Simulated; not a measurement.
# O6Si2Sc2, PBE: a self-consistent calculation at fixed positions

Program: an electronic-structure code (development build), plane waves with its own PAW datasets. The cell is a known structure type with other elements put in, then strained and with its atoms displaced. It was generated, and needn't be a real material.

## Input

Lengths are in Å, energies in eV and positions fractional. Keys for the starting density, mixing and convergence are left out.

```yaml
crystal:
  lattice:
    - [5.035966, 0.017643, 0.026126]
    - [-2.502704, 4.378789, -0.048531]
    - [-2.484897, 1.409834, 5.304881]
  atoms:
    - { symbol: O, position: [0.946391, 0.754934, 0.730347] }
    - { symbol: O, position: [0.252808, 0.438488, 0.734271] }
    - { symbol: O, position: [0.54221, 0.047471, 0.757014] }
    - { symbol: O, position: [0.076705, 0.278998, 0.244164] }
    - { symbol: O, position: [0.775873, 0.53321, 0.228345] }
    - { symbol: O, position: [0.43366, 0.960563, 0.219678] }
    - { symbol: Si, position: [0.253639, 0.75702, 0.740579] }
    - { symbol: Si, position: [0.750986, 0.248236, 0.226262] }
    - { symbol: Sc, position: [0.026341, 0.041419, 0.992437] }
    - { symbol: Sc, position: [0.524979, 0.55396, 0.494486] }
kpoints:
  mp_grid: { grid: [4, 4, 4], shift: [0.0, 0.0, 0.0] }
magnetization:
  spin_polarized: false
scf:
  occupations: { method: fermi_dirac }
  lower_state_search: "off"
hamiltonian:
  pseudopotentials: { kind: paw }
  xc: pbe
basis:
  ecutwfc: 420
```

## Result

- Free energy: -8954.6921 eV per cell, -895.4692 eV per atom (its zero depends on the PAW datasets)
- Energy extrapolated to zero smearing: -8954.5728 eV per cell
- Valence electrons: 66
- k-points at the start of the run: 36
- Spin: not polarised

Electrons near each atom are the smooth valence density's integral over a sphere (radii in Å: O 0.95, Si 1.40, Sc 1.40). The spheres may overlap, only waves up to 11 Å⁻¹ are summed, and the values aren't ionic charges.

| Atom | Electrons |
|---|---|
| O 1 | 5.93 |
| O 2 | 5.86 |
| O 3 | 5.92 |
| O 4 | 5.90 |
| O 5 | 6.01 |
| O 6 | 5.91 |
| Si 7 | 7.53 |
| Si 8 | 8.42 |
| Sc 9 | 9.79 |
| Sc 10 | 9.79 |

Long-wave Fourier components of the smooth valence density, as its integral over the cell times exp(-iG·r), in electrons:

| h k l | d, Å | Re | Im |
|---|---|---|---|
| 0 0 1 | 5.329 | 1.22 | 0.17 |
| 0 1 0 | 4.248 | -0.39 | -0.48 |
| 1 0 0 | 4.226 | 0.46 | -1.57 |
| 1 -1 -1 | 4.183 | -0.88 | -3.33 |
| 1 -1 0 | 3.852 | 7.04 | 0.73 |
| 1 0 -1 | 3.840 | 7.38 | -1.03 |
| 0 1 1 | 3.820 | 7.70 | -3.03 |
| 0 1 -1 | 2.979 | 18.4 | -6.01 |
| 1 0 1 | 2.954 | 15.4 | -1.75 |
| 1 -1 -2 | 2.919 | 19.2 | 0.96 |
| 0 0 2 | 2.664 | -14.3 | -3.84 |
| 1 -1 1 | 2.599 | -1.84 | 0.69 |
| 1 0 -2 | 2.582 | -0.47 | 1.26 |
| 0 1 2 | 2.564 | 1.75 | 2.29 |

This state isn't known to be the ground state.
